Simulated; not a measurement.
# Li4Ir4Pb4, r2SCAN: a self-consistent calculation at fixed positions

Program: an electronic-structure code (development build), plane waves with its own PAW datasets. The cell is a known structure type with other elements put in, then strained and with its atoms displaced. It was generated, and needn't be a real material.

## Input

Lengths are in Å, energies in eV and positions fractional. Keys for the starting density, mixing and convergence are left out.

```yaml
crystal:
  lattice:
    - [-0.0001, 5.73189, 3.821974]
    - [-0.008608, -5.726212, 3.813475]
    - [6.546403, 0.002025, -3.825175]
  atoms:
    - { symbol: Li, position: [0.500492, 0.500976, 0.006455] }
    - { symbol: Li, position: [0.007436, 0.483641, 0.504135] }
    - { symbol: Li, position: [0.003189, 0.511696, 0.003399] }
    - { symbol: Li, position: [0.006982, 0.999004, 0.501333] }
    - { symbol: Ir, position: [0.52135, 0.256936, 0.510435] }
    - { symbol: Ir, position: [0.244081, 0.986488, 0.99541] }
    - { symbol: Ir, position: [0.496369, 0.742587, 0.476579] }
    - { symbol: Ir, position: [0.751842, 0.01741, 0.01757] }
    - { symbol: Pb, position: [0.2061, 0.311131, 0.250786] }
    - { symbol: Pb, position: [0.556754, 0.956267, 0.25799] }
    - { symbol: Pb, position: [0.797129, 0.694239, 0.751619] }
    - { symbol: Pb, position: [0.434309, 0.030913, 0.735958] }
kpoints:
  mp_grid: { grid: [3, 3, 3], shift: [0.5, 0.0, 0.0] }
magnetization:
  spin_polarized: false
scf:
  occupations: { method: fermi_dirac }
  lower_state_search: "off"
hamiltonian:
  pseudopotentials: { kind: paw }
  xc: r2scan
basis:
  ecutwfc: 500
```

## Result

- Free energy: -96295.5794 eV per cell, -8024.6316 eV per atom (its zero depends on the PAW datasets)
- Energy extrapolated to zero smearing: -96295.4966 eV per cell
- Valence electrons: 136
- k-points at the start of the run: 14
- Spin: not polarised

Electrons near each atom are the smooth valence density's integral over a sphere (radii in Å: Li 1.40, Ir 1.40, Pb 1.40). The spheres may overlap, only waves up to 11 Å⁻¹ are summed, and the values aren't ionic charges.

| Atom | Electrons |
|---|---|
| Li 1 | 2.35 |
| Li 2 | 2.39 |
| Li 3 | 2.39 |
| Li 4 | 2.38 |
| Ir 5 | 16.04 |
| Ir 6 | 15.97 |
| Ir 7 | 16.08 |
| Ir 8 | 15.96 |
| Pb 9 | 12.32 |
| Pb 10 | 12.45 |
| Pb 11 | 12.29 |
| Pb 12 | 12.29 |

Long-wave Fourier components of the smooth valence density, as its integral over the cell times exp(-iG·r), in electrons:

| h k l | d, Å | Re | Im |
|---|---|---|---|
| 0 0 1 | 6.542 | -1.50 | -2.58 |
| 1 -1 0 | 5.729 | -3.57 | 0.46 |
| 1 0 -1 | 5.721 | 38.0 | -2.98 |
| 0 1 -1 | 5.718 | 37.2 | 0.87 |
| 1 0 0 | 5.716 | -38.5 | 0.73 |
| 0 1 0 | 5.706 | 37.1 | 0.64 |
| 1 -1 1 | 4.313 | 28.8 | -0.39 |
| 1 -1 -1 | 4.307 | -28.5 | -0.13 |
| 1 1 -1 | 3.818 | -2.21 | 0.50 |
| 0 1 -2 | 3.600 | 13.3 | 0.95 |
| 1 0 -2 | 3.598 | -9.44 | 2.54 |
| 1 0 1 | 3.595 | 12.1 | 0.50 |
| 0 1 1 | 3.590 | 9.06 | -0.01 |
| 2 -1 0 | 3.307 | -1.26 | -0.91 |

This state isn't known to be the ground state.
